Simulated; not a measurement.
# O6NdNbBa2, PBE: a self-consistent calculation at fixed positions

Program: an electronic-structure code (development build), plane waves with its own PAW datasets. The cell is strained, with displaced atoms. It was generated, and needn't be a real material.

## Input

Lengths are in Å, energies in eV and positions fractional. Keys for the starting density, mixing and convergence are left out.

```yaml
crystal:
  lattice:
    - [3.059919, 3.071177, 4.308902]
    - [3.093228, -3.109931, 4.312704]
    - [3.076707, 3.076436, -4.310219]
  atoms:
    - { symbol: O, position: [0.323261, 0.939925, 0.192527] }
    - { symbol: O, position: [0.220104, 0.542914, 0.832423] }
    - { symbol: O, position: [0.698426, 0.052693, 0.844006] }
    - { symbol: O, position: [0.758128, 0.55135, 0.191355] }
    - { symbol: Nd, position: [0.019918, 0.506401, 0.47984] }
    - { symbol: O, position: [0.259234, 0.54949, 0.295324] }
    - { symbol: O, position: [0.735831, 0.423827, 0.684751] }
    - { symbol: Nb, position: [0.476553, 0.522019, 0.034392] }
    - { symbol: Ba, position: [0.752835, 0.042808, 0.278809] }
    - { symbol: Ba, position: [0.26897, 0.984358, 0.729116] }
kpoints:
  mp_grid: { grid: [4, 4, 4], shift: [0.0, 0.0, 0.5] }
magnetization:
  spin_polarized: false
scf:
  occupations: { method: fermi_dirac }
  lower_state_search: "off"
hamiltonian:
  pseudopotentials: { kind: paw }
  xc: pbe
basis:
  ecutwfc: 420
```

## Result

- Free energy: -27198.9380 eV per cell, -2719.8938 eV per atom (its zero depends on the PAW datasets)
- Energy extrapolated to zero smearing: -27198.6142 eV per cell
- Valence electrons: 83
- k-points at the start of the run: 32
- Spin: not polarised

Electrons near each atom are the smooth valence density's integral over a sphere (radii in Å: O 0.95, Nd 1.40, Nb 1.40, Ba 1.40). The spheres may overlap, only waves up to 11 Å⁻¹ are summed, and the values aren't ionic charges.

| Atom | Electrons |
|---|---|
| O 1 | 5.71 |
| O 2 | 5.66 |
| O 3 | 5.64 |
| O 4 | 5.65 |
| Nd 5 | 11.71 |
| O 6 | 5.81 |
| O 7 | 5.62 |
| Nb 8 | 11.93 |
| Ba 9 | 7.44 |
| Ba 10 | 7.34 |

Long-wave Fourier components of the smooth valence density, as its integral over the cell times exp(-iG·r), in electrons:

| h k l | d, Å | Re | Im |
|---|---|---|---|
| 0 1 -1 | 5.026 | -3.40 | -1.02 |
| 0 0 1 | 5.021 | 3.47 | -4.41 |
| 1 0 0 | 5.020 | -3.89 | -2.05 |
| 1 1 0 | 5.013 | 4.37 | 2.38 |
| 0 1 0 | 4.390 | -17.2 | 3.19 |
| 1 0 1 | 4.343 | -17.1 | 0.64 |
| 1 1 -1 | 4.310 | 13.8 | -0.29 |
| 1 -1 1 | 3.090 | 13.0 | 0.00 |
| 1 1 1 | 3.085 | 9.76 | 2.18 |
| 1 0 -1 | 3.076 | -12.8 | -1.67 |
| 1 2 -1 | 3.075 | -9.84 | 8.27 |
| 0 1 -2 | 3.062 | -13.0 | -2.87 |
| 2 1 0 | 3.056 | -11.8 | 2.86 |
| 0 2 -1 | 2.642 | 6.40 | -1.21 |

This state isn't known to be the ground state.
